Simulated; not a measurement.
# CoO3Y, r2SCAN: a self-consistent calculation at fixed positions

Program: an electronic-structure code (development build), plane waves with its own PAW datasets. The cell is a known structure type with other elements put in, at an estimated volume. It was generated, and needn't be a real material.

## Input

Lengths are in Å, energies in eV and positions fractional. Keys for the starting density, mixing and convergence are left out.

```yaml
crystal:
  lattice:
    - [3.83031234, 0.0, 0.0]
    - [0.0, 3.83031234, 0.0]
    - [0.0, 0.0, 3.83031234]
  atoms:
    - { symbol: Co, position: [0.0, 0.0, 0.0], spin: 4.0 }
    - { symbol: O, position: [0.5, 0.0, 0.0] }
    - { symbol: O, position: [0.0, 0.5, 0.0] }
    - { symbol: O, position: [0.0, 0.0, 0.5] }
    - { symbol: "Y", position: [0.5, 0.5, 0.5] }
kpoints:
  mp_grid: { grid: [5, 5, 5], shift: [0.0, 0.0, 0.0] }
magnetization:
  spin_polarized: true
scf:
  occupations: { method: fermi_dirac }
hamiltonian:
  pseudopotentials: { kind: paw }
  xc: r2scan
basis:
  ecutwfc: 500
```

## Result

- Free energy: -10700.8027 eV per cell, -2140.1605 eV per atom (its zero depends on the PAW datasets)
- Energy extrapolated to zero smearing: -10700.7959 eV per cell
- Valence electrons: 46
- k-points at the start of the run: 63 (the crystal's symmetry wasn't imposed)
- Spin: collinear, with every site's spin moment under 0.01 μB

Electrons near each atom are the smooth valence density's integral over a sphere (radii in Å: Co 1.39, O 0.95, Y 1.40). The spheres may overlap, only waves up to 11 Å⁻¹ are summed, and the values aren't ionic charges.

| Atom | Electrons |
|---|---|
| Co 1 | 17.72 |
| O 2 | 5.72 |
| O 3 | 5.72 |
| O 4 | 5.72 |
| Y 5 | 8.55 |

Long-wave Fourier components of the smooth valence density, as its integral over the cell times exp(-iG·r), in electrons:

| h k l | d, Å | Re | Im |
|---|---|---|---|
| 0 0 1 | 3.830 | 12.3 | 0.00 |
| 0 1 0 | 3.830 | 12.3 | 0.00 |
| 1 0 0 | 3.830 | 12.3 | 0.00 |
| 0 1 1 | 2.708 | 12.1 | 0.00 |
| 0 1 -1 | 2.708 | 12.1 | 0.00 |
| 1 0 1 | 2.708 | 12.1 | 0.00 |
| 1 0 -1 | 2.708 | 12.1 | 0.00 |
| 1 1 0 | 2.708 | 12.1 | 0.00 |
| 1 -1 0 | 2.708 | 12.1 | 0.00 |
| 1 1 1 | 2.211 | -3.43 | 0.00 |
| 1 1 -1 | 2.211 | -3.43 | 0.00 |
| 1 -1 1 | 2.211 | -3.43 | 0.00 |
| 1 -1 -1 | 2.211 | -3.43 | 0.00 |
| 0 0 2 | 1.915 | 20.2 | 0.00 |

This state isn't known to be the ground state.
